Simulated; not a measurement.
# Pt4Tb2, PBE: a self-consistent calculation at fixed positions

Program: an electronic-structure code (development build), plane waves with its own PAW datasets. The cell matches entry 1523487 of the Crystallography Open Database, at 1.028 times its volume per atom.

## Input

Lengths are in Å, energies in eV and positions fractional. Keys for the starting density, mixing and convergence are left out.

```yaml
crystal:
  lattice:
    - [0.0, 3.84104635, 3.84104635]
    - [3.84104635, 0.0, 3.84104635]
    - [3.84104635, 3.84104635, 0.0]
  atoms:
    - { symbol: Pt, position: [0.625, 0.625, 0.625] }
    - { symbol: Pt, position: [0.125, 0.625, 0.625] }
    - { symbol: Pt, position: [0.625, 0.625, 0.125] }
    - { symbol: Pt, position: [0.625, 0.125, 0.625] }
    - { symbol: Tb, position: [0.0, 0.0, 0.0] }
    - { symbol: Tb, position: [0.25, 0.25, 0.25] }
kpoints:
  mp_grid: { grid: [4, 4, 4], shift: [0.0, 0.0, 0.0] }
magnetization:
  spin_polarized: true
scf:
  occupations: { method: fermi_dirac, width: 0.0218 }
hamiltonian:
  pseudopotentials: { kind: paw }
  xc: pbe
basis:
  ecutwfc: 420
```

## Result

- Free energy: -69986.0753 eV per cell, -11664.3459 eV per atom (its zero depends on the PAW datasets)
- Energy extrapolated to zero smearing: -69986.0699 eV per cell
- Valence electrons: 110
- k-points at the start of the run: 8
- Spin: collinear
- Total spin moment of the cell: about 11.8 μB

Electrons near each atom are the smooth valence density's integral over a sphere (radii in Å: Pt 1.40, Tb 1.40). The spheres may overlap, only waves up to 11 Å⁻¹ are summed, and the values aren't ionic charges. The spin moments are the program's own, from other spheres that don't overlap.

| Atom | Electrons | Spin moment, μB |
|---|---|---|
| Pt 1 | 17.10 | 0.02 |
| Pt 2 | 17.10 | 0.02 |
| Pt 3 | 17.10 | 0.02 |
| Pt 4 | 17.10 | 0.02 |
| Tb 5 | 16.78 | 5.81 |
| Tb 6 | 16.78 | 5.81 |

Long-wave Fourier components of the smooth valence density, as its integral over the cell times exp(-iG·r), in electrons:

| h k l | d, Å | Re | Im |
|---|---|---|---|
| 0 0 1 | 4.435 | -5.41 | 5.41 |
| 0 1 0 | 4.435 | -5.41 | 5.41 |
| 1 0 0 | 4.435 | -5.41 | 5.41 |
| 1 1 1 | 4.435 | -5.41 | -5.41 |
| 0 1 -1 | 2.716 | 21.1 | 0.00 |
| 1 0 -1 | 2.716 | 21.1 | 0.00 |
| 1 1 2 | 2.716 | 21.1 | 0.00 |
| 1 2 1 | 2.716 | 21.1 | 0.00 |
| 1 -1 0 | 2.716 | 21.1 | 0.00 |
| 2 1 1 | 2.716 | 21.1 | 0.00 |
| 0 1 2 | 2.316 | 20.5 | 20.5 |
| 0 2 1 | 2.316 | 20.5 | 20.5 |
| 1 0 2 | 2.316 | 20.5 | 20.5 |
| 1 1 -1 | 2.316 | 20.5 | -20.5 |

This state isn't known to be the ground state. An open f shell has many self-consistent states, and a run often ends in a higher one.
